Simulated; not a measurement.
# GaTiFe2, PBE: a self-consistent calculation at fixed positions

Program: an electronic-structure code (development build), plane waves with its own PAW datasets. The cell is strained, with displaced atoms. It was generated, and needn't be a real material.

## Input

Lengths are in Å, energies in eV and positions fractional. Keys for the starting density, mixing and convergence are left out.

```yaml
crystal:
  lattice:
    - [-0.062726, 2.84251, 2.867353]
    - [2.77213, -0.034506, 2.839133]
    - [2.805311, 2.847471, -0.067687]
  atoms:
    - { symbol: Ga, position: [0.998121, 0.987217, 0.962811] }
    - { symbol: Ti, position: [0.47975, 0.533069, 0.48476] }
    - { symbol: Fe, position: [0.233826, 0.257186, 0.272697] }
    - { symbol: Fe, position: [0.791818, 0.749518, 0.753678] }
kpoints:
  mp_grid: { grid: [5, 6, 5], shift: [0.5, 0.0, 0.5] }
magnetization:
  spin_polarized: false
scf:
  occupations: { method: fermi_dirac }
  lower_state_search: "off"
hamiltonian:
  pseudopotentials: { kind: paw }
  xc: pbe
basis:
  ecutwfc: 420
```

## Result

- Free energy: -15244.1182 eV per cell, -3811.0296 eV per atom (its zero depends on the PAW datasets)
- Energy extrapolated to zero smearing: -15244.0521 eV per cell
- Valence electrons: 57
- k-points at the start of the run: 76
- Spin: not polarised

Electrons near each atom are the smooth valence density's integral over a sphere (radii in Å: Ga 1.40, Ti 1.40, Fe 1.40). The spheres may overlap, only waves up to 11 Å⁻¹ are summed, and the values aren't ionic charges.

| Atom | Electrons |
|---|---|
| Ga 1 | 12.89 |
| Ti 2 | 11.55 |
| Fe 3 | 16.25 |
| Fe 4 | 16.37 |

Long-wave Fourier components of the smooth valence density, as the integral over the cell of the density times exp(-iG·r), in electrons:

| h k l | d, Å | Re | Im |
|---|---|---|---|
| 0 0 1 | 3.338 | -0.01 | 1.60 |
| 1 0 0 | 3.331 | 6.18 | -1.26 |
| 0 1 0 | 3.287 | 1.25 | 2.43 |
| 1 1 1 | 3.234 | -1.14 | 3.36 |
| 1 1 0 | 2.886 | -6.12 | 2.53 |
| 1 0 1 | 2.862 | -6.40 | 7.40 |
| 0 1 1 | 2.819 | -6.66 | 4.26 |
| 1 0 -1 | 2.051 | 28.5 | -1.36 |
| 0 1 -1 | 2.046 | 28.8 | -1.49 |
| 1 -1 0 | 2.019 | 28.0 | 0.12 |
| 2 1 1 | 2.018 | 27.0 | -1.26 |
| 1 1 2 | 1.998 | 26.7 | -0.24 |
| 1 2 1 | 1.983 | 27.1 | -1.58 |
| 1 1 -1 | 1.756 | 5.37 | -0.24 |

This state isn't known to be the ground state. Spin polarisation was switched off, and a magnetic state may lie much lower.
